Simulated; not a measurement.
# Cr2Cu2S4, PBE +U: a self-consistent calculation at fixed positions

Program: an electronic-structure code (development build), plane waves with its own PAW datasets. The cell is a known structure type with other elements put in, at an estimated volume. It was generated, and needn't be a real material.

## Input

Lengths are in Å, energies in eV and positions fractional. Keys for the starting density, mixing and convergence are left out.

```yaml
crystal:
  lattice:
    - [5.36515932, 0.0, 0.0]
    - [0.0, 5.36515932, 0.0]
    - [0.0, 0.0, 5.28778763]
  atoms:
    - { symbol: Cr, position: [0.0, 0.0, 0.0] }
    - { symbol: Cr, position: [0.5, 0.5, 0.0] }
    - { symbol: Cu, position: [0.5, 0.0, 0.5] }
    - { symbol: Cu, position: [0.0, 0.5, 0.5] }
    - { symbol: S, position: [0.25, 0.25, 0.19] }
    - { symbol: S, position: [0.25, 0.75, 0.81] }
    - { symbol: S, position: [0.75, 0.75, 0.19] }
    - { symbol: S, position: [0.75, 0.25, 0.81] }
kpoints:
  mp_grid: { grid: [4, 4, 4], shift: [0.0, 0.0, 0.5] }
magnetization:
  spin_polarized: true
scf:
  occupations: { method: cold, width: 0.0111 }
hamiltonian:
  pseudopotentials: { kind: paw }
  xc: pbe
  hubbard:
    projectors: all-electron-ortho-atomic
    sites:
      - { species: Cr, l: d, u_eff: 3.79 }
      - { species: Cu, l: d, u_eff: 4.4 }
      - { species: S, l: p, u_eff: 0.0 }
    v: [{ species: [Cr, S], l: [d, p], v: 1.5, r_cut: 2.576 }]
basis:
  ecutwfc: 420
```

## Result

- Free energy: -23612.2396 eV per cell, -2951.5300 eV per atom (its zero depends on the PAW datasets)
- Energy extrapolated to zero smearing: -23612.2396 eV per cell
- Valence electrons: 90
- k-points at the start of the run: 12
- Spin: collinear
- Total spin moment of the cell: about -6.0 μB

Electrons near each atom are the smooth valence density's integral over a sphere (radii in Å: Cr 1.40, Cu 1.40, S 1.32). The spheres may overlap, only waves up to 11 Å⁻¹ are summed, and the values aren't ionic charges. The spin moments are the program's own, from other spheres that don't overlap.

| Atom | Electrons | Spin moment, μB |
|---|---|---|
| Cr 1 | 14.07 | -2.54 |
| Cr 2 | 14.07 | -2.54 |
| Cu 3 | 18.31 | -0.01 |
| Cu 4 | 18.31 | -0.01 |
| S 5 | 5.60 | 0.09 |
| S 6 | 5.60 | 0.09 |
| S 7 | 5.60 | 0.09 |
| S 8 | 5.60 | 0.09 |

Long-wave Fourier components of the smooth valence density, as the integral over the cell of the density times exp(-iG·r), in electrons:

| h k l | d, Å | Re | Im |
|---|---|---|---|
| 0 0 1 | 5.288 | -3.62 | 0.00 |
| 1 1 0 | 3.794 | -10.7 | 0.00 |
| 1 -1 0 | 3.794 | -10.7 | 0.00 |
| 1 1 1 | 3.083 | 48.6 | 10.3 |
| 1 1 -1 | 3.083 | 48.6 | -10.3 |
| 1 -1 1 | 3.083 | 48.6 | -10.3 |
| 1 -1 -1 | 3.083 | 48.6 | 10.3 |
| 0 2 0 | 2.683 | 36.6 | 0.00 |
| 2 0 0 | 2.683 | 36.6 | 0.00 |
| 0 0 2 | 2.644 | 38.8 | 0.00 |
| 0 2 1 | 2.392 | -12.5 | 0.00 |
| 0 2 -1 | 2.392 | -12.5 | 0.00 |
| 2 0 1 | 2.392 | -12.5 | 0.00 |
| 2 0 -1 | 2.392 | -12.5 | 0.00 |

This state isn't known to be the ground state.
